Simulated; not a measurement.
# Ce2, ωPBEh: a self-consistent calculation at fixed positions

Program: an electronic-structure code (development build), plane waves with its own PAW datasets. The cell is a known structure type with other elements put in, at an estimated volume. It was generated, and needn't be a real material.

## Input

Lengths are in Å, energies in eV and positions fractional. Keys for the starting density, mixing and convergence are left out.

```yaml
crystal:
  lattice:
    - [2.105065, 3.646078, 0.0]
    - [-2.105065, 3.646078, 0.0]
    - [0.0, 0.0, 6.896997]
  atoms:
    - { symbol: Ce, position: [0.33333, 0.33334, 0.25] }
    - { symbol: Ce, position: [0.66666, 0.66667, 0.75] }
kpoints:
  mp_grid: { grid: [3, 3, 2], shift: [0, 0, 0] }
magnetization:
  spin_polarized: false
scf:
  occupations: { method: fermi_dirac }
hamiltonian:
  pseudopotentials: { kind: paw }
  xc: wpbeh
basis:
  ecutwfc: 420
```

## Result

The hybrid ran on the mesh above. Its free energy and density were then corrected to a 5×5×3 mesh, by adding the change that a PBE run showed between the two meshes.

- Free energy: -13144.8724 eV per cell, -6572.4362 eV per atom (its zero depends on the PAW datasets)
- Valence electrons: 24
- Spin: not polarised

Electrons near each atom are the smooth valence density's integral over a sphere (radii in Å: Ce 1.40). The spheres may overlap, only waves up to 11 Å⁻¹ are summed, and the values aren't ionic charges.

| Atom | Electrons |
|---|---|
| Ce 1 | 9.12 |
| Ce 2 | 9.12 |

Long-wave Fourier components of the smooth valence density, as its integral over the cell times exp(-iG·r), in electrons:

| h k l | d, Å | Re | Im |
|---|---|---|---|
| 0 1 0 | 3.646 | -5.87 | 0.00 |
| 1 0 0 | 3.646 | -5.87 | 0.00 |
| 1 1 0 | 3.646 | -5.87 | 0.00 |
| 0 0 2 | 3.449 | -10.9 | -0.03 |
| 0 1 1 | 3.223 | -8.63 | -0.03 |
| 0 1 -1 | 3.223 | 8.63 | -0.03 |
| 1 0 1 | 3.223 | -8.63 | -0.03 |
| 1 0 -1 | 3.223 | 8.63 | -0.03 |
| 1 1 1 | 3.223 | 8.63 | 0.03 |
| 1 1 -1 | 3.223 | -8.63 | 0.03 |
| 0 1 2 | 2.505 | 3.33 | 0.06 |
| 0 1 -2 | 2.505 | 3.33 | -0.06 |
| 1 0 2 | 2.505 | 3.33 | 0.06 |
| 1 0 -2 | 2.505 | 3.33 | -0.06 |

A later search on this cell and these settings reached a lower state, so the state above isn't the ground state.
